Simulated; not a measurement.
# Sc2La2, LDA: a self-consistent calculation at fixed positions

Program: an electronic-structure code (development build), plane waves with its own PAW datasets. The cell is a known structure type with other elements put in, at an estimated volume. It was generated, and needn't be a real material.

## Input

Lengths are in Å, energies in eV and positions fractional. Keys for the starting density, mixing and convergence are left out.

```yaml
crystal:
  lattice:
    - [3.486292, 0.0, 0.0]
    - [-1.743146, 3.01922, 0.0]
    - [0.0, 0.0, 8.617243]
  atoms:
    - { symbol: Sc, position: [0.3333, 0.6667, 0.25] }
    - { symbol: Sc, position: [0.6666, 0.3333, 0.75] }
    - { symbol: La, position: [0.0, 0.0, 0.0] }
    - { symbol: La, position: [0.0, 0.0, 0.5] }
kpoints:
  mp_grid: { grid: [6, 6, 2], shift: [0.0, 0.0, 0.5] }
magnetization:
  spin_polarized: false
scf:
  occupations: { method: fermi_dirac }
  lower_state_search: "off"
hamiltonian:
  pseudopotentials: { kind: paw }
  xc: lda
basis:
  ecutwfc: 420
```

## Result

- Free energy: -16328.7276 eV per cell, -4082.1819 eV per atom (its zero depends on the PAW datasets)
- Energy extrapolated to zero smearing: -16328.6525 eV per cell
- Valence electrons: 44
- k-points at the start of the run: 13
- Spin: not polarised

Electrons near each atom are the smooth valence density's integral over a sphere (radii in Å: Sc 1.40, La 1.40). The spheres may overlap, only waves up to 11 Å⁻¹ are summed, and the values aren't ionic charges.

| Atom | Electrons |
|---|---|
| Sc 1 | 9.88 |
| Sc 2 | 9.88 |
| La 3 | 8.63 |
| La 4 | 8.63 |

Long-wave Fourier components of the smooth valence density, as its integral over the cell times exp(-iG·r), in electrons:

| h k l | d, Å | Re | Im |
|---|---|---|---|
| 0 0 2 | 4.309 | -3.32 | 0.00 |
| 0 1 0 | 3.019 | 1.68 | 0.00 |
| 1 0 0 | 3.019 | 1.68 | 0.00 |
| 1 -1 0 | 3.019 | 1.68 | 0.00 |
| 0 1 1 | 2.849 | 10.5 | 0.00 |
| 0 1 -1 | 2.849 | -10.5 | 0.00 |
| 1 0 1 | 2.849 | -10.5 | 0.00 |
| 1 0 -1 | 2.849 | 10.5 | 0.00 |
| 1 -1 1 | 2.849 | 10.5 | 0.00 |
| 1 -1 -1 | 2.849 | -10.5 | 0.00 |
| 0 1 2 | 2.473 | 10.6 | 0.00 |
| 0 1 -2 | 2.473 | 10.6 | 0.00 |
| 1 0 2 | 2.473 | 10.6 | 0.00 |
| 1 0 -2 | 2.473 | 10.6 | 0.00 |

This state isn't known to be the ground state.
